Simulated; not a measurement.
# Pt4Ge8, PBE: a self-consistent calculation at fixed positions

Program: an electronic-structure code (development build), plane waves with its own PAW datasets. The cell is strained, with displaced atoms. It was generated, and needn't be a real material.

## Input

Lengths are in Å, energies in eV and positions fractional. Keys for the starting density, mixing and convergence are left out.

```yaml
crystal:
  lattice:
    - [6.180403, 0.013369, 0.003273]
    - [0.014006, 5.728281, 2.877159]
    - [0.003078, -0.001194, 5.756686]
  atoms:
    - { symbol: Pt, position: [0.012349, 0.994544, 0.99578] }
    - { symbol: Pt, position: [0.993938, 0.00374, 0.506816] }
    - { symbol: Pt, position: [0.485464, 0.494915, 0.000211] }
    - { symbol: Pt, position: [0.507457, 0.513049, 0.494853] }
    - { symbol: Ge, position: [0.621564, 0.172387, 0.422547] }
    - { symbol: Ge, position: [0.631941, 0.166525, 0.907419] }
    - { symbol: Ge, position: [0.374022, 0.825875, 0.09027] }
    - { symbol: Ge, position: [0.36401, 0.844141, 0.57182] }
    - { symbol: Ge, position: [0.122976, 0.332249, 0.093821] }
    - { symbol: Ge, position: [0.130504, 0.338348, 0.58195] }
    - { symbol: Ge, position: [0.890607, 0.669313, 0.426646] }
    - { symbol: Ge, position: [0.884971, 0.682149, 0.906843] }
kpoints:
  mp_grid: { grid: [3, 3, 4], shift: [0.0, 0.5, 0.0] }
magnetization:
  spin_polarized: false
scf:
  occupations: { method: fermi_dirac }
  lower_state_search: "off"
hamiltonian:
  pseudopotentials: { kind: paw }
  xc: pbe
basis:
  ecutwfc: 420
```

## Result

- Free energy: -84455.2114 eV per cell, -7037.9343 eV per atom (its zero depends on the PAW datasets)
- Energy extrapolated to zero smearing: -84455.1358 eV per cell
- Valence electrons: 184
- k-points at the start of the run: 19
- Spin: not polarised

Electrons near each atom are the smooth valence density's integral over a sphere (radii in Å: Pt 1.40, Ge 1.40). The spheres may overlap, only waves up to 11 Å⁻¹ are summed, and the values aren't ionic charges.

| Atom | Electrons |
|---|---|
| Pt 1 | 17.36 |
| Pt 2 | 17.40 |
| Pt 3 | 17.26 |
| Pt 4 | 17.31 |
| Ge 5 | 13.17 |
| Ge 6 | 13.07 |
| Ge 7 | 13.23 |
| Ge 8 | 13.13 |
| Ge 9 | 13.16 |
| Ge 10 | 13.13 |
| Ge 11 | 13.17 |
| Ge 12 | 13.20 |

Long-wave Fourier components of the smooth valence density, as its integral over the cell times exp(-iG·r), in electrons:

| h k l | d, Å | Re | Im |
|---|---|---|---|
| 1 0 0 | 6.180 | 2.06 | -3.45 |
| 0 1 0 | 5.729 | 0.85 | 1.38 |
| 0 0 1 | 5.145 | -2.43 | 0.83 |
| 0 1 1 | 5.143 | 0.31 | 2.00 |
| 1 1 0 | 4.211 | 24.9 | 2.97 |
| 1 -1 0 | 4.192 | 22.2 | -0.69 |
| 1 1 1 | 3.959 | -1.34 | 2.04 |
| 1 0 -1 | 3.956 | 2.75 | -4.16 |
| 1 0 1 | 3.952 | -2.59 | 0.06 |
| 1 -1 -1 | 3.948 | -0.67 | 0.05 |
| 0 1 -1 | 3.183 | 0.22 | -1.85 |
| 0 2 1 | 3.182 | 0.22 | 4.37 |
| 2 0 0 | 3.090 | 44.9 | -0.15 |
| 0 1 2 | 2.878 | -0.07 | 2.46 |

This state isn't known to be the ground state.
